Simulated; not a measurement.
# GeCu2S4Zn, PBE: a self-consistent calculation at fixed positions

Program: an electronic-structure code (development build), plane waves with its own PAW datasets. The cell is a known structure type with other elements put in, then strained and with its atoms displaced. It was generated, and needn't be a real material.

## Input

Lengths are in Å, energies in eV and positions fractional. Keys for the starting density, mixing and convergence are left out.

```yaml
crystal:
  lattice:
    - [-0.103653, 5.365621, -0.029081]
    - [5.214539, -0.103653, -0.126699]
    - [2.677259, 2.658944, -5.32333]
  atoms:
    - { symbol: Ge, position: [0.521832, 0.519857, 0.97575] }
    - { symbol: Cu, position: [0.258366, 0.721097, 0.515121] }
    - { symbol: Cu, position: [0.775961, 0.288892, 0.487506] }
    - { symbol: S, position: [0.421678, 0.41288, 0.736316] }
    - { symbol: S, position: [0.577308, 0.113689, 0.288961] }
    - { symbol: S, position: [0.866315, 0.867385, 0.737094] }
    - { symbol: S, position: [0.186106, 0.618871, 0.266124] }
    - { symbol: Zn, position: [0.998039, 0.000713, 0.017819] }
kpoints:
  mp_grid: { grid: [4, 4, 4], shift: [0.0, 0.5, 0.0] }
magnetization:
  spin_polarized: false
scf:
  occupations: { method: methfessel_paxton, width: 0.0374 }
  lower_state_search: "off"
hamiltonian:
  pseudopotentials: { kind: paw }
  xc: pbe
basis:
  ecutwfc: 420
```

## Result

- Free energy: -24474.7462 eV per cell, -3059.3433 eV per atom (its zero depends on the PAW datasets)
- Energy extrapolated to zero smearing: -24474.7462 eV per cell
- Valence electrons: 88
- k-points at the start of the run: 32
- Spin: not polarised

Electrons near each atom are the smooth valence density's integral over a sphere (radii in Å: Ge 1.40, Cu 1.40, S 1.32, Zn 1.40). The spheres may overlap, only waves up to 11 Å⁻¹ are summed, and the values aren't ionic charges.

| Atom | Electrons |
|---|---|
| Ge 1 | 13.62 |
| Cu 2 | 19.30 |
| Cu 3 | 18.80 |
| S 4 | 5.66 |
| S 5 | 5.50 |
| S 6 | 5.62 |
| S 7 | 5.63 |
| Zn 8 | 11.08 |

Long-wave Fourier components of the smooth valence density, as its integral over the cell times exp(-iG·r), in electrons:

| h k l | d, Å | Re | Im |
|---|---|---|---|
| 0 0 1 | 5.241 | -14.4 | 1.00 |
| 1 0 1 | 4.798 | -2.89 | -0.38 |
| 0 1 1 | 4.755 | 1.48 | -2.12 |
| 1 0 0 | 4.750 | -2.65 | 0.76 |
| 0 1 0 | 4.577 | -9.16 | 2.63 |
| 1 -1 0 | 3.812 | -11.0 | 2.91 |
| 1 1 1 | 3.664 | -11.0 | 2.23 |
| 1 -1 -1 | 3.122 | 47.4 | -13.3 |
| 1 1 2 | 3.064 | 44.9 | -16.2 |
| 1 -1 1 | 3.045 | 47.4 | 8.56 |
| 0 1 2 | 2.968 | -1.23 | -3.73 |
| 1 1 0 | 2.945 | 46.0 | 3.22 |
| 1 0 2 | 2.944 | -3.00 | -3.10 |
| 1 0 -1 | 2.911 | -2.52 | 3.39 |

This state isn't known to be the ground state.
